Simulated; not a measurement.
# Pb3Tb, PBE: a self-consistent calculation at fixed positions

Program: an electronic-structure code (development build), plane waves with its own PAW datasets. The cell is a known structure type with other elements put in, then strained and with its atoms displaced. It was generated, and needn't be a real material.

## Input

Lengths are in Å, energies in eV and positions fractional. Keys for the starting density, mixing and convergence are left out.

```yaml
crystal:
  lattice:
    - [4.877028, -0.080584, -0.004857]
    - [-0.080584, 4.911547, 0.004023]
    - [-0.004857, 0.004023, 4.958681]
  atoms:
    - { symbol: Pb, position: [0.990433, 0.47972, 0.546113] }
    - { symbol: Pb, position: [0.51953, 0.009257, 0.458849] }
    - { symbol: Pb, position: [0.47658, 0.540045, 0.018455] }
    - { symbol: Tb, position: [0.025734, 0.016927, 0.991569] }
kpoints:
  mp_grid: { grid: [4, 4, 4], shift: [0.0, 0.5, 0.5] }
magnetization:
  spin_polarized: false
scf:
  occupations: { method: fermi_dirac }
  lower_state_search: "off"
hamiltonian:
  pseudopotentials: { kind: paw }
  xc: pbe
basis:
  ecutwfc: 420
```

## Result

- Free energy: -45659.3047 eV per cell, -11414.8262 eV per atom (its zero depends on the PAW datasets)
- Energy extrapolated to zero smearing: -45658.8747 eV per cell
- Valence electrons: 61
- k-points at the start of the run: 32
- Spin: not polarised

Electrons near each atom are the smooth valence density's integral over a sphere (radii in Å: Pb 1.40, Tb 1.40). The spheres may overlap, only waves up to 11 Å⁻¹ are summed, and the values aren't ionic charges.

| Atom | Electrons |
|---|---|
| Pb 1 | 12.04 |
| Pb 2 | 12.04 |
| Pb 3 | 12.05 |
| Tb 4 | 16.85 |

Long-wave Fourier components of the smooth valence density, as its integral over the cell times exp(-iG·r), in electrons:

| h k l | d, Å | Re | Im |
|---|---|---|---|
| 0 0 1 | 4.959 | 5.25 | -0.11 |
| 0 1 0 | 4.910 | 4.84 | -0.94 |
| 1 0 0 | 4.875 | 4.49 | -2.08 |
| 1 -1 0 | 3.518 | 3.59 | 3.78 |
| 0 1 1 | 3.492 | 4.86 | -0.70 |
| 0 1 -1 | 3.486 | 3.83 | 5.28 |
| 1 0 -1 | 3.480 | 4.14 | -11.1 |
| 1 0 1 | 3.473 | 4.30 | 1.45 |
| 1 1 0 | 3.404 | 3.98 | -4.30 |
| 1 -1 -1 | 2.873 | 31.1 | 1.59 |
| 1 -1 1 | 2.866 | 31.7 | 0.84 |
| 1 1 -1 | 2.807 | 29.8 | -3.18 |
| 1 1 1 | 2.806 | 31.4 | -4.04 |
| 0 0 2 | 2.479 | 25.8 | -0.65 |

This state isn't known to be the ground state.
